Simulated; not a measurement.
# Cu3VSe4Mg2Bi2Ca, a composed functional: a self-consistent calculation at fixed positions

Program: an electronic-structure code (development build), plane waves with its own PAW datasets. The cell is a stack of two films. It was generated, and needn't be a real material.

## Input

Lengths are in Å, energies in eV and positions fractional. Keys for the starting density, mixing and convergence are left out.

```yaml
crystal:
  lattice:
    - [7.725537, -0.061621, 0.031993]
    - [0.040796, -5.154196, 0.058304]
    - [0.035702, -0.098276, 8.667634]
  atoms:
    - { symbol: Cu, position: [0.061989, 0.561885, 0.124279] }
    - { symbol: Cu, position: [0.545591, 0.574, 0.12379] }
    - { symbol: Cu, position: [0.294015, 0.044983, 0.374078] }
    - { symbol: V, position: [0.287061, 0.561792, 0.370966] }
    - { symbol: Se, position: [0.290388, 0.310896, 0.130054] }
    - { symbol: Se, position: [0.048946, 0.804017, 0.377668] }
    - { symbol: Se, position: [0.795733, 0.323743, 0.121276] }
    - { symbol: Se, position: [0.537264, 0.80935, 0.372595] }
    - { symbol: Mg, position: [0.825614, 0.85843, 0.88341] }
    - { symbol: Mg, position: [0.568927, 0.862612, 0.607087] }
    - { symbol: Bi, position: [0.43747, 0.877622, 0.887324] }
    - { symbol: Bi, position: [0.952014, 0.849082, 0.597071] }
    - { symbol: Ca, position: [0.190861, 0.377585, 0.741724] }
kpoints:
  mp_grid: { grid: [3, 4, 2], shift: [0.5, 0.0, 0.0] }
magnetization:
  spin_polarized: false
scf:
  occupations: { method: fermi_dirac }
  lower_state_search: "off"
hamiltonian:
  pseudopotentials: { kind: paw }
  xc: { exchange: r2scan, correlation: pbe }
basis:
  ecutwfc: 500
```

## Result

- Free energy: -75207.8896 eV per cell, -5785.2223 eV per atom (its zero depends on the PAW datasets)
- Energy extrapolated to zero smearing: -75207.8351 eV per cell
- Valence electrons: 194
- k-points at the start of the run: 14
- Spin: not polarised

Electrons near each atom are the smooth valence density's integral over a sphere (radii in Å: Cu 1.40, V 1.40, Se 1.40, Mg 1.40, Bi 1.40, Ca 1.40). The spheres may overlap, only waves up to 11 Å⁻¹ are summed, and the values aren't ionic charges.

| Atom | Electrons |
|---|---|
| Cu 1 | 18.67 |
| Cu 2 | 18.61 |
| Cu 3 | 18.91 |
| V 4 | 12.44 |
| Se 5 | 15.30 |
| Se 6 | 16.02 |
| Se 7 | 15.00 |
| Se 8 | 15.52 |
| Mg 9 | 8.71 |
| Mg 10 | 9.42 |
| Bi 11 | 12.98 |
| Bi 12 | 13.50 |
| Ca 13 | 8.28 |

Long-wave Fourier components of the smooth valence density, as its integral over the cell times exp(-iG·r), in electrons:

| h k l | d, Å | Re | Im |
|---|---|---|---|
| 0 0 1 | 8.666 | 3.11 | -52.6 |
| 1 0 0 | 7.725 | -8.90 | -29.2 |
| 1 0 1 | 5.789 | -25.6 | 22.1 |
| 1 0 -1 | 5.744 | 17.0 | 10.3 |
| 0 1 0 | 5.153 | -5.86 | 39.6 |
| 0 1 1 | 4.473 | -43.6 | 2.90 |
| 0 1 -1 | 4.386 | -35.8 | -53.6 |
| 0 0 2 | 4.333 | 0.28 | -6.45 |
| 1 1 0 | 4.318 | -20.9 | 0.09 |
| 1 -1 0 | 4.256 | 3.72 | 9.26 |
| 1 1 1 | 3.901 | -9.96 | -14.6 |
| 2 0 0 | 3.862 | 13.3 | 1.52 |
| 1 -1 -1 | 3.842 | 7.99 | 2.62 |
| 1 1 -1 | 3.829 | 9.34 | 6.91 |

This state isn't known to be the ground state.
